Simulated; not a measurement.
# Ni4F8, a composed functional: a self-consistent calculation at fixed positions

Program: an electronic-structure code (development build), plane waves with its own PAW datasets. The cell is disordered. It was generated, and needn't be a real material.

## Input

Lengths are in Å, energies in eV and positions fractional. Keys for the starting density, mixing and convergence are left out.

```yaml
crystal:
  lattice:
    - [5.243068, -0.504861, 0.39062]
    - [0.598468, 4.701749, -0.408316]
    - [1.185326, -1.436549, 5.921028]
  atoms:
    - { symbol: Ni, position: [0.1651, 0.050096, 0.85176] }
    - { symbol: Ni, position: [0.216406, 0.639359, 0.100943] }
    - { symbol: Ni, position: [0.624093, 0.660215, 0.527538] }
    - { symbol: Ni, position: [0.091591, 0.244233, 0.377342] }
    - { symbol: F, position: [0.723116, 0.32485, 0.722647] }
    - { symbol: F, position: [0.061162, 0.768374, 0.515998] }
    - { symbol: F, position: [0.246426, 0.455074, 0.699925] }
    - { symbol: F, position: [0.528983, 0.978598, 0.161092] }
    - { symbol: F, position: [0.774963, 0.262692, 0.17076] }
    - { symbol: F, position: [0.657627, 0.101787, 0.420106] }
    - { symbol: F, position: [0.741562, 0.633154, 0.122773] }
    - { symbol: F, position: [0.900894, 0.651898, 0.81783] }
kpoints:
  mp_grid: { grid: [4, 4, 3], shift: [0.0, 0.5, 0.0] }
magnetization:
  spin_polarized: false
scf:
  occupations: { method: cold, width: 0.0849 }
  lower_state_search: "off"
hamiltonian:
  pseudopotentials: { kind: paw }
  xc: { exchange: slater, correlation: pbe }
basis:
  ecutwfc: 420
```

## Result

- Free energy: -29219.1879 eV per cell, -2434.9323 eV per atom (its zero depends on the PAW datasets)
- Energy extrapolated to zero smearing: -29219.1933 eV per cell
- Valence electrons: 128
- k-points at the start of the run: 24
- Spin: not polarised

Electrons near each atom are the smooth valence density's integral over a sphere (radii in Å: Ni 1.38, F 0.96). The spheres may overlap, only waves up to 11 Å⁻¹ are summed, and the values aren't ionic charges.

| Atom | Electrons |
|---|---|
| Ni 1 | 16.80 |
| Ni 2 | 16.80 |
| Ni 3 | 16.77 |
| Ni 4 | 16.84 |
| F 5 | 6.48 |
| F 6 | 6.51 |
| F 7 | 6.53 |
| F 8 | 6.48 |
| F 9 | 6.49 |
| F 10 | 6.50 |
| F 11 | 6.47 |
| F 12 | 6.50 |

Long-wave Fourier components of the smooth valence density, as its integral over the cell times exp(-iG·r), in electrons:

| h k l | d, Å | Re | Im |
|---|---|---|---|
| 0 0 1 | 5.669 | -6.25 | -4.81 |
| 1 0 0 | 5.034 | 14.5 | -6.40 |
| 0 1 0 | 4.528 | -8.04 | 4.20 |
| 1 0 1 | 4.498 | 9.16 | -12.9 |
| 0 1 -1 | 4.224 | 7.79 | 6.35 |
| 1 1 0 | 3.575 | -1.22 | -17.8 |
| 1 -1 1 | 3.442 | 4.04 | 5.58 |
| 1 0 -1 | 3.302 | 1.37 | -18.6 |
| 1 -1 0 | 3.190 | 3.44 | 3.44 |
| 0 1 1 | 3.105 | 0.83 | 5.63 |
| 1 1 -1 | 3.062 | 3.26 | 5.39 |
| 1 1 1 | 2.988 | 12.5 | 12.1 |
| 1 0 2 | 2.868 | 4.74 | 24.9 |
| 0 0 2 | 2.835 | 3.33 | -3.03 |

This state isn't known to be the ground state.
